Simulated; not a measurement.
# Cl2Yb2O2, PBE: a self-consistent calculation at fixed positions

Program: an electronic-structure code (development build), plane waves with its own PAW datasets. The cell is a known structure type with other elements put in, at an estimated volume. It was generated, and needn't be a real material.

## Input

Lengths are in Å, energies in eV and positions fractional. Keys for the starting density, mixing and convergence are left out.

```yaml
crystal:
  lattice:
    - [3.652612, 0.0, 0.0]
    - [0.0, 3.652612, 0.0]
    - [0.0, 0.0, 8.019011]
  atoms:
    - { symbol: Cl, position: [0.0, 0.5, 0.67] }
    - { symbol: Cl, position: [0.5, 0.0, 0.33] }
    - { symbol: Yb, position: [0.0, 0.5, 0.133] }
    - { symbol: Yb, position: [0.5, 0.0, 0.867] }
    - { symbol: O, position: [0.0, 0.0, 0.0] }
    - { symbol: O, position: [0.5, 0.5, 0.0] }
kpoints:
  mp_grid: { grid: [5, 5, 3], shift: [0.5, 0.5, 0.0] }
magnetization:
  spin_polarized: false
scf:
  occupations: { method: fermi_dirac }
  lower_state_search: "off"
hamiltonian:
  pseudopotentials: { kind: paw }
  xc: pbe
basis:
  ecutwfc: 420
```

## Result

- Free energy: -30893.5611 eV per cell, -5148.9268 eV per atom (its zero depends on the PAW datasets)
- Energy extrapolated to zero smearing: -30893.3262 eV per cell
- Valence electrons: 74
- k-points at the start of the run: 12
- Spin: not polarised

Electrons near each atom are the smooth valence density's integral over a sphere (radii in Å: Cl 1.28, Yb 1.40, O 0.95). The spheres may overlap, only waves up to 11 Å⁻¹ are summed, and the values aren't ionic charges.

| Atom | Electrons |
|---|---|
| Cl 1 | 6.21 |
| Cl 2 | 6.21 |
| Yb 3 | 22.36 |
| Yb 4 | 22.36 |
| O 5 | 5.85 |
| O 6 | 5.85 |

Long-wave Fourier components of the smooth valence density, as the integral over the cell of the density times exp(-iG·r), in electrons:

| h k l | d, Å | Re | Im |
|---|---|---|---|
| 0 0 1 | 8.019 | 35.4 | 0.00 |
| 0 0 2 | 4.010 | 1.58 | 0.00 |
| 0 1 1 | 3.324 | 0.00 | 18.5 |
| 0 1 -1 | 3.324 | 0.00 | -18.5 |
| 1 0 1 | 3.324 | 0.00 | -18.5 |
| 1 0 -1 | 3.324 | 0.00 | 18.5 |
| 0 1 2 | 2.700 | 0.00 | 35.5 |
| 0 1 -2 | 2.700 | 0.00 | -35.5 |
| 1 0 2 | 2.700 | 0.00 | -35.5 |
| 1 0 -2 | 2.700 | 0.00 | 35.5 |
| 0 0 3 | 2.673 | -10.4 | 0.00 |
| 1 1 0 | 2.583 | -26.9 | 0.00 |
| 1 -1 0 | 2.583 | -26.9 | 0.00 |
| 1 1 1 | 2.458 | -9.01 | 0.00 |

This state isn't known to be the ground state.
